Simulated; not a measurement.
# LuSi2Cr2C, a composed functional: a self-consistent calculation at fixed positions

Program: an electronic-structure code (development build), plane waves with its own PAW datasets. The cell is a known structure type with other elements put in, at an estimated volume. It was generated, and needn't be a real material.

## Input

Lengths are in Å, energies in eV and positions fractional. Keys for the starting density, mixing and convergence are left out.

```yaml
crystal:
  lattice:
    - [3.930038, 0.0, 0.0]
    - [0.0, 3.930038, 0.0]
    - [0.0, 0.0, 5.17641]
  atoms:
    - { symbol: Lu, position: [0.0, 0.0, 0.0] }
    - { symbol: Si, position: [0.5, 0.5, 0.224] }
    - { symbol: Si, position: [0.5, 0.5, 0.776] }
    - { symbol: Cr, position: [0.0, 0.5, 0.5] }
    - { symbol: Cr, position: [0.5, 0.0, 0.5] }
    - { symbol: C, position: [0.0, 0.0, 0.5] }
kpoints:
  mp_grid: { grid: [5, 5, 4], shift: [0.5, 0.5, 0.0] }
magnetization:
  spin_polarized: false
scf:
  occupations: { method: gaussian, width: 0.0334 }
  lower_state_search: "off"
hamiltonian:
  pseudopotentials: { kind: paw }
  xc: { exchange: r2scan, correlation: pbe }
basis:
  ecutwfc: 500
```

## Result

- Free energy: -23038.2162 eV per cell, -3839.7027 eV per atom (its zero depends on the PAW datasets)
- Energy extrapolated to zero smearing: -23038.2145 eV per cell
- Valence electrons: 65
- k-points at the start of the run: 18
- Spin: not polarised

Electrons near each atom are the smooth valence density's integral over a sphere (radii in Å: Lu 1.40, Si 1.40, Cr 1.40, C 1.06). The spheres may overlap, only waves up to 11 Å⁻¹ are summed, and the values aren't ionic charges.

| Atom | Electrons |
|---|---|
| Lu 1 | 22.90 |
| Si 2 | 3.85 |
| Si 3 | 3.85 |
| Cr 4 | 14.23 |
| Cr 5 | 14.23 |
| C 6 | 4.01 |

Long-wave Fourier components of the smooth valence density, as its integral over the cell times exp(-iG·r), in electrons:

| h k l | d, Å | Re | Im |
|---|---|---|---|
| 0 0 1 | 5.176 | -5.13 | 0.00 |
| 0 1 0 | 3.930 | 18.7 | 0.00 |
| 1 0 0 | 3.930 | 18.7 | 0.00 |
| 0 1 1 | 3.130 | 14.7 | 0.00 |
| 0 1 -1 | 3.130 | 14.7 | 0.00 |
| 1 0 1 | 3.130 | 14.7 | 0.00 |
| 1 0 -1 | 3.130 | 14.7 | 0.00 |
| 1 1 0 | 2.779 | 2.42 | 0.00 |
| 1 -1 0 | 2.779 | 2.42 | 0.00 |
| 0 0 2 | 2.588 | 33.2 | 0.00 |
| 1 1 1 | 2.448 | 29.4 | 0.00 |
| 1 1 -1 | 2.448 | 29.4 | 0.00 |
| 1 -1 1 | 2.448 | 29.4 | 0.00 |
| 1 -1 -1 | 2.448 | 29.4 | 0.00 |

This state isn't known to be the ground state.
